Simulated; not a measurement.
# Rh4Si4Nb4, LDA: a self-consistent calculation at fixed positions

Program: an electronic-structure code (development build), plane waves with its own PAW datasets. The cell is a slab in vacuum. It was generated, and needn't be a real material.

## Input

Lengths are in Å, energies in eV and positions fractional. Keys for the starting density, mixing and convergence are left out.

```yaml
crystal:
  lattice:
    - [6.500623, 0.0, 0.0]
    - [0.474513, -7.326085, 0.0]
    - [0.0, 0.0, 10.921895]
  atoms:
    - { symbol: Rh, position: [0.147769, 0.54757, 0.086557] }
    - { symbol: Rh, position: [0.343729, 0.037537, 0.253477] }
    - { symbol: Rh, position: [0.65448, 0.931501, 0.083166] }
    - { symbol: Rh, position: [0.862527, 0.434455, 0.256811] }
    - { symbol: Si, position: [0.777673, 0.62027, 0.087829] }
    - { symbol: Si, position: [0.716747, 0.125758, 0.263554] }
    - { symbol: Si, position: [0.267731, 0.877024, 0.085052] }
    - { symbol: Si, position: [0.223517, 0.360864, 0.254875] }
    - { symbol: Nb, position: [0.017526, 0.160487, 0.088138] }
    - { symbol: Nb, position: [0.474188, 0.64803, 0.258246] }
    - { symbol: Nb, position: [0.524226, 0.331835, 0.077783] }
    - { symbol: Nb, position: [0.958155, 0.814632, 0.256411] }
kpoints:
  mp_grid: { grid: [3, 3, 1], shift: [0.0, 0.5, 0.0] }
magnetization:
  spin_polarized: false
scf:
  occupations: { method: gaussian, width: 0.0512 }
  lower_state_search: "off"
hamiltonian:
  pseudopotentials: { kind: paw }
  xc: lda
basis:
  ecutwfc: 420
```

## Result

- Free energy: -45310.4242 eV per cell, -3775.8687 eV per atom (its zero depends on the PAW datasets)
- Energy extrapolated to zero smearing: -45310.4156 eV per cell
- Valence electrons: 136
- k-points at the start of the run: 5
- Spin: not polarised

Electrons near each atom are the smooth valence density's integral over a sphere (radii in Å: Rh 1.40, Si 1.40, Nb 1.40). The spheres may overlap, only waves up to 11 Å⁻¹ are summed, and the values aren't ionic charges.

| Atom | Electrons |
|---|---|
| Rh 1 | 16.37 |
| Rh 2 | 16.36 |
| Rh 3 | 16.29 |
| Rh 4 | 16.41 |
| Si 5 | 3.68 |
| Si 6 | 3.39 |
| Si 7 | 3.58 |
| Si 8 | 3.64 |
| Nb 9 | 11.15 |
| Nb 10 | 11.11 |
| Nb 11 | 11.10 |
| Nb 12 | 11.13 |

Long-wave Fourier components of the smooth valence density, as its integral over the cell times exp(-iG·r), in electrons:

| h k l | d, Å | Re | Im |
|---|---|---|---|
| 0 0 1 | 10.922 | 53.1 | -97.0 |
| 0 1 0 | 7.326 | -1.51 | 0.96 |
| 1 0 0 | 6.487 | 1.90 | 0.78 |
| 0 1 1 | 6.084 | 2.90 | -2.06 |
| 0 1 -1 | 6.084 | -2.81 | -4.63 |
| 1 0 1 | 5.577 | 0.23 | -1.75 |
| 1 0 -1 | 5.577 | 0.05 | 2.61 |
| 0 0 2 | 5.461 | -28.5 | -44.5 |
| 1 1 0 | 5.020 | -13.9 | -0.92 |
| 1 -1 0 | 4.708 | -12.1 | 1.90 |
| 1 1 1 | 4.562 | -14.9 | 24.5 |
| 1 1 -1 | 4.562 | 3.19 | 4.23 |
| 0 1 2 | 4.378 | -2.21 | -6.29 |
| 0 1 -2 | 4.378 | 3.87 | -5.62 |

This state isn't known to be the ground state.
